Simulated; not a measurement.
# Ag4Sn4Dy4, r2SCAN: a self-consistent calculation at fixed positions

Program: an electronic-structure code (development build), plane waves with its own PAW datasets. The cell is a slab in vacuum. It was generated, and needn't be a real material.

## Input

Lengths are in Å, energies in eV and positions fractional. Keys for the starting density, mixing and convergence are left out.

```yaml
crystal:
  lattice:
    - [7.471434, 0.0, 0.0]
    - [-0.027698, -4.753162, 0.0]
    - [0.0, 0.0, 19.48093]
  atoms:
    - { symbol: Ag, position: [0.293628, 0.907107, 0.174834] }
    - { symbol: Ag, position: [0.300492, 0.407939, 0.388552] }
    - { symbol: Ag, position: [0.808178, 0.430335, 0.104683] }
    - { symbol: Ag, position: [0.804023, 0.902481, 0.313503] }
    - { symbol: Sn, position: [0.726126, 0.938306, 0.172561] }
    - { symbol: Sn, position: [0.738949, 0.425869, 0.387107] }
    - { symbol: Sn, position: [0.21523, 0.416176, 0.106644] }
    - { symbol: Sn, position: [0.212011, 0.920612, 0.316028] }
    - { symbol: Dy, position: [0.010461, 0.928064, 0.032523] }
    - { symbol: Dy, position: [0.004139, 0.415075, 0.248306] }
    - { symbol: Dy, position: [0.498839, 0.918328, 0.031869] }
    - { symbol: Dy, position: [0.498321, 0.408341, 0.252729] }
kpoints:
  mp_grid: { grid: [3, 4, 1], shift: [0.5, 0.5, 0.0] }
magnetization:
  spin_polarized: false
scf:
  occupations: { method: fermi_dirac }
  lower_state_search: standard
hamiltonian:
  pseudopotentials: { kind: paw }
  xc: r2scan
basis:
  ecutwfc: 500
```

## Result

- Free energy: -97025.1653 eV per cell, -8085.4304 eV per atom (its zero depends on the PAW datasets)
- Energy extrapolated to zero smearing: -97024.4401 eV per cell
- Valence electrons: 212
- k-points at the start of the run: 6
- Spin: not polarised

Electrons near each atom are the smooth valence density's integral over a sphere (radii in Å: Ag 1.40, Sn 1.40, Dy 1.40). The spheres may overlap, only waves up to 11 Å⁻¹ are summed, and the values aren't ionic charges.

| Atom | Electrons |
|---|---|
| Ag 1 | 18.16 |
| Ag 2 | 17.97 |
| Ag 3 | 18.12 |
| Ag 4 | 18.14 |
| Sn 5 | 12.33 |
| Sn 6 | 12.14 |
| Sn 7 | 12.36 |
| Sn 8 | 12.30 |
| Dy 9 | 17.78 |
| Dy 10 | 17.81 |
| Dy 11 | 17.74 |
| Dy 12 | 17.77 |

Long-wave Fourier components of the smooth valence density, as the integral over the cell of the density times exp(-iG·r), in electrons:

| h k l | d, Å | Re | Im |
|---|---|---|---|
| 0 0 1 | 19.481 | 41.4 | -147 |
| 0 0 2 | 9.741 | -30.1 | -17.2 |
| 1 0 0 | 7.471 | 4.86 | -2.04 |
| 1 0 1 | 6.976 | 4.80 | -1.75 |
| 1 0 -1 | 6.976 | 7.02 | 5.65 |
| 0 0 3 | 6.494 | 30.9 | -23.2 |
| 1 0 2 | 5.928 | 0.08 | -4.64 |
| 1 0 -2 | 5.928 | -2.32 | 3.75 |
| 1 0 3 | 4.901 | 4.93 | 3.42 |
| 1 0 -3 | 4.901 | 6.66 | 4.80 |
| 0 0 4 | 4.870 | -5.57 | -30.0 |
| 0 1 0 | 4.753 | 0.02 | -0.68 |
| 0 1 1 | 4.618 | 22.4 | 24.6 |
| 0 1 -1 | 4.618 | 33.2 | 5.90 |

This state isn't known to be the ground state. Spin polarisation was switched off, and a magnetic state may lie much lower.
